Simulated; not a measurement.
# K2Cu2Se8Ho4, r2SCAN: a self-consistent calculation at fixed positions

Program: an electronic-structure code (development build), plane waves with its own PAW datasets. The cell is a known structure type with other elements put in, then strained and with its atoms displaced. It was generated, and needn't be a real material.

## Input

Lengths are in Å, energies in eV and positions fractional. Keys for the starting density, mixing and convergence are left out.

```yaml
crystal:
  lattice:
    - [4.101113, -0.009409, 0.042295]
    - [2.066486, -6.881091, 0.027179]
    - [-0.146596, 0.012349, -14.526298]
  atoms:
    - { symbol: K, position: [0.112641, 0.797241, 0.765733] }
    - { symbol: K, position: [0.903036, 0.228594, 0.263203] }
    - { symbol: Cu, position: [0.807526, 0.332621, 0.745392] }
    - { symbol: Cu, position: [0.154715, 0.667173, 0.246573] }
    - { symbol: Se, position: [0.259372, 0.483695, 0.40639] }
    - { symbol: Se, position: [0.756757, 0.531931, 0.870341] }
    - { symbol: Se, position: [0.673729, 0.525834, 0.610761] }
    - { symbol: Se, position: [0.251666, 0.493998, 0.114455] }
    - { symbol: Ho, position: [0.347407, 0.297741, 0.935054] }
    - { symbol: Ho, position: [0.576984, 0.756023, 0.453128] }
    - { symbol: Ho, position: [0.622481, 0.761566, 0.05608] }
    - { symbol: Ho, position: [0.400415, 0.257336, 0.546851] }
    - { symbol: Se, position: [0.442787, 0.139193, 0.75145] }
    - { symbol: Se, position: [0.542059, 0.864859, 0.249163] }
    - { symbol: Se, position: [0.97558, 0.017974, 0.995612] }
    - { symbol: Se, position: [0.921111, 0.005073, 0.509583] }
kpoints:
  mp_grid: { grid: [5, 3, 2], shift: [0.5, 0.0, 0.5] }
magnetization:
  spin_polarized: false
scf:
  occupations: { method: fermi_dirac, width: 0.0316 }
  lower_state_search: standard
hamiltonian:
  pseudopotentials: { kind: paw }
  xc: r2scan
basis:
  ecutwfc: 500
```

## Result

- Free energy: -105507.9263 eV per cell, -6594.2454 eV per atom (its zero depends on the PAW datasets)
- Energy extrapolated to zero smearing: -105507.7580 eV per cell
- Valence electrons: 268
- k-points at the start of the run: 15
- Spin: not polarised

Electrons near each atom are the smooth valence density's integral over a sphere (radii in Å: K 1.40, Cu 1.40, Se 1.40, Ho 1.40). The spheres may overlap, only waves up to 11 Å⁻¹ are summed, and the values aren't ionic charges.

| Atom | Electrons |
|---|---|
| K 1 | 7.89 |
| K 2 | 7.83 |
| Cu 3 | 18.75 |
| Cu 4 | 18.61 |
| Se 5 | 15.25 |
| Se 6 | 15.28 |
| Se 7 | 15.21 |
| Se 8 | 15.21 |
| Ho 9 | 18.85 |
| Ho 10 | 18.89 |
| Ho 11 | 18.80 |
| Ho 12 | 19.09 |
| Se 13 | 15.17 |
| Se 14 | 15.14 |
| Se 15 | 15.15 |
| Se 16 | 15.32 |

Long-wave Fourier components of the smooth valence density, as its integral over the cell times exp(-iG·r), in electrons:

| h k l | d, Å | Re | Im |
|---|---|---|---|
| 0 0 1 | 14.524 | -3.45 | 4.87 |
| 0 0 2 | 7.262 | 17.0 | 0.88 |
| 0 1 0 | 6.876 | -28.7 | 1.39 |
| 0 1 -1 | 6.219 | -58.3 | 5.81 |
| 0 1 1 | 6.211 | 56.4 | 0.16 |
| 0 1 -2 | 4.997 | 7.76 | 2.15 |
| 0 1 2 | 4.989 | 16.1 | -2.34 |
| 0 0 3 | 4.841 | -16.6 | 0.76 |
| 0 1 -3 | 3.962 | -5.50 | -4.84 |
| 0 1 3 | 3.955 | 18.0 | -4.26 |
| 1 1 0 | 3.934 | -8.66 | 8.90 |
| 1 0 0 | 3.925 | -29.1 | 2.92 |
| 1 1 -1 | 3.817 | -28.7 | -7.58 |
| 1 0 -1 | 3.807 | 44.5 | 0.34 |

This state isn't known to be the ground state.
